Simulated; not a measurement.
# KTmS2, PBE: a self-consistent calculation at fixed positions

Program: an electronic-structure code (development build), plane waves with its own PAW datasets. The cell is a slab in vacuum. It was generated, and needn't be a real material.

## Input

Lengths are in Å, energies in eV and positions fractional. Keys for the starting density, mixing and convergence are left out.

```yaml
crystal:
  lattice:
    - [4.10736, 0.0, 0.0]
    - [2.022755, -3.521915, 0.0]
    - [0.0, 0.0, 17.678252]
  atoms:
    - { symbol: K, position: [0.894508, 0.963941, 0.069748] }
    - { symbol: Tm, position: [0.229454, 0.329277, 0.260595] }
    - { symbol: S, position: [0.889216, 0.013542, 0.342356] }
    - { symbol: S, position: [0.624214, 0.588024, 0.174646] }
kpoints:
  mp_grid: { grid: [5, 5, 1], shift: [0.5, 0.5, 0.0] }
magnetization:
  spin_polarized: false
scf:
  occupations: { method: fermi_dirac }
  lower_state_search: "off"
hamiltonian:
  pseudopotentials: { kind: paw }
  xc: pbe
basis:
  ecutwfc: 420
```

## Result

- Free energy: -16258.2515 eV per cell, -4064.5629 eV per atom (its zero depends on the PAW datasets)
- Energy extrapolated to zero smearing: -16258.0305 eV per cell
- Valence electrons: 44
- k-points at the start of the run: 13
- Spin: not polarised

Electrons near each atom are the smooth valence density's integral over a sphere (radii in Å: K 1.40, Tm 1.40, S 1.32). The spheres may overlap, only waves up to 11 Å⁻¹ are summed, and the values aren't ionic charges.

| Atom | Electrons |
|---|---|
| K 1 | 7.88 |
| Tm 2 | 20.78 |
| S 3 | 5.20 |
| S 4 | 5.38 |

Long-wave Fourier components of the smooth valence density, as its integral over the cell times exp(-iG·r), in electrons:

| h k l | d, Å | Re | Im |
|---|---|---|---|
| 0 0 1 | 17.678 | 5.75 | -36.5 |
| 0 0 2 | 8.839 | -21.7 | -2.92 |
| 0 0 3 | 5.893 | 5.64 | 12.5 |
| 0 0 4 | 4.420 | 12.5 | -10.4 |
| 1 0 0 | 3.562 | 6.92 | -8.74 |
| 0 0 5 | 3.536 | -7.52 | -15.2 |
| 1 1 0 | 3.535 | -8.69 | 9.20 |
| 0 1 0 | 3.522 | -2.13 | -12.1 |
| 1 0 1 | 3.492 | -9.92 | 0.16 |
| 1 0 -1 | 3.492 | 12.8 | 8.36 |
| 1 1 1 | 3.466 | 9.84 | 12.3 |
| 1 1 -1 | 3.466 | -3.43 | -10.2 |
| 0 1 1 | 3.454 | -10.5 | 8.62 |
| 0 1 -1 | 3.454 | 15.4 | -2.39 |

This state isn't known to be the ground state.
